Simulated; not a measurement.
# PtSnHf, PBE: a self-consistent calculation at fixed positions

Program: an electronic-structure code (development build), plane waves with its own PAW datasets. The cell matches entry 1522662 of the Crystallography Open Database, at 1.016 times its volume per atom.

## Input

Lengths are in Å, energies in eV and positions fractional. Keys for the starting density, mixing and convergence are left out.

```yaml
crystal:
  lattice:
    - [0.0, 3.172035, 3.172035]
    - [3.172035, 0.0, 3.172035]
    - [3.172035, 3.172035, 0.0]
  atoms:
    - { symbol: Pt, position: [0.5, 0.5, 0.5] }
    - { symbol: Sn, position: [0.0, 0.0, 0.0] }
    - { symbol: Hf, position: [0.25, 0.25, 0.25] }
kpoints:
  mp_grid: { grid: [5, 5, 5], shift: [0.0, 0.0, 0.0] }
magnetization:
  spin_polarized: false
scf:
  occupations: { method: fermi_dirac }
  lower_state_search: "off"
hamiltonian:
  pseudopotentials: { kind: paw }
  xc: pbe
basis:
  ecutwfc: 420
```

## Result

- Free energy: -34269.1874 eV per cell, -11423.0625 eV per atom (its zero depends on the PAW datasets)
- Energy extrapolated to zero smearing: -34269.1601 eV per cell
- Valence electrons: 58
- k-points at the start of the run: 10
- Spin: not polarised

Electrons near each atom are the smooth valence density's integral over a sphere (radii in Å: Pt 1.40, Sn 1.40, Hf 1.40). The spheres may overlap, only waves up to 11 Å⁻¹ are summed, and the values aren't ionic charges.

| Atom | Electrons |
|---|---|
| Pt 1 | 17.03 |
| Sn 2 | 12.51 |
| Hf 3 | 24.24 |

Long-wave Fourier components of the smooth valence density, as its integral over the cell times exp(-iG·r), in electrons:

| h k l | d, Å | Re | Im |
|---|---|---|---|
| 0 1 0 | 3.663 | -3.21 | -19.4 |
| 1 0 0 | 3.663 | -3.21 | -19.4 |
| 1 1 1 | 3.663 | -3.21 | 19.4 |
| 0 0 1 | 3.663 | -3.21 | -19.4 |
| 0 1 1 | 3.172 | 1.92 | 0.00 |
| 1 0 1 | 3.172 | 1.92 | 0.00 |
| 1 1 0 | 3.172 | 1.92 | 0.00 |
| 0 1 -1 | 2.243 | 27.4 | 0.00 |
| 1 0 -1 | 2.243 | 27.4 | 0.00 |
| 1 1 2 | 2.243 | 27.4 | 0.00 |
| 1 2 1 | 2.243 | 27.4 | 0.00 |
| 1 -1 0 | 2.243 | 27.4 | 0.00 |
| 2 1 1 | 2.243 | 27.4 | 0.00 |
| 0 1 2 | 1.913 | -0.95 | 11.4 |

This state isn't known to be the ground state.
